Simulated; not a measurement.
# GeS4Li2Sr, PBEsol: a self-consistent calculation at fixed positions

Program: an electronic-structure code (development build), plane waves with its own PAW datasets. The cell is a crystal's, with a point defect. It was generated, and needn't be a real material.

## Input

Lengths are in Å, energies in eV and positions fractional. Keys for the starting density, mixing and convergence are left out.

```yaml
crystal:
  lattice:
    - [-3.283237, 3.270204, 3.909961]
    - [3.254918, -3.214617, 3.839143]
    - [3.342563, 3.273943, -3.863045]
  atoms:
    - { symbol: Ge, position: [0.454471, 0.486588, 0.026765] }
    - { symbol: S, position: [0.12429, 0.535927, 0.988132] }
    - { symbol: S, position: [0.474988, 0.449876, 0.566601] }
    - { symbol: S, position: [0.559125, 0.128833, 0.992935] }
    - { symbol: S, position: [0.856505, 0.857145, 0.430778] }
    - { symbol: Li, position: [0.917668, 0.968532, 0.904909] }
    - { symbol: Sr, position: [0.770442, 0.247943, 0.493941] }
    - { symbol: Li, position: [0.256723, 0.790925, 0.509451] }
kpoints:
  mp_grid: { grid: [4, 4, 4], shift: [0.0, 0.5, 0.5] }
magnetization:
  spin_polarized: false
scf:
  occupations: { method: fermi_dirac }
  lower_state_search: "off"
hamiltonian:
  pseudopotentials: { kind: paw }
  xc: pbesol
basis:
  ecutwfc: 420
```

## Result

- Free energy: -11696.1199 eV per cell, -1462.0150 eV per atom (its zero depends on the PAW datasets)
- Energy extrapolated to zero smearing: -11696.1197 eV per cell
- Valence electrons: 54
- k-points at the start of the run: 32
- Spin: not polarised

Electrons near each atom are the smooth valence density's integral over a sphere (radii in Å: Ge 1.40, S 1.32, Li 1.40, Sr 1.40). The spheres may overlap, only waves up to 11 Å⁻¹ are summed, and the values aren't ionic charges.

| Atom | Electrons |
|---|---|
| Ge 1 | 13.22 |
| S 2 | 5.64 |
| S 3 | 5.28 |
| S 4 | 5.41 |
| S 5 | 5.44 |
| Li 6 | 2.42 |
| Sr 7 | 8.65 |
| Li 8 | 2.79 |

Long-wave Fourier components of the smooth valence density, as its integral over the cell times exp(-iG·r), in electrons:

| h k l | d, Å | Re | Im |
|---|---|---|---|
| 1 0 -1 | 5.041 | -11.0 | -11.3 |
| 1 0 0 | 5.035 | -11.3 | 4.01 |
| 0 1 0 | 5.004 | -11.7 | -5.66 |
| 0 1 -1 | 4.964 | -11.6 | 0.02 |
| 0 0 1 | 4.688 | 4.65 | -0.29 |
| 1 -1 0 | 4.604 | 5.38 | 3.26 |
| 1 1 -1 | 3.874 | -2.97 | 7.34 |
| 1 -1 -1 | 3.298 | 6.89 | 3.84 |
| 1 -1 1 | 3.271 | 7.32 | 1.99 |
| 1 1 0 | 2.994 | 16.0 | 12.1 |
| 2 0 -1 | 2.987 | 14.2 | -3.10 |
| 1 1 -2 | 2.979 | 15.7 | 13.7 |
| 0 2 -1 | 2.942 | 17.1 | -6.70 |
| 1 0 -2 | 2.771 | -4.83 | -6.83 |

This state isn't known to be the ground state.
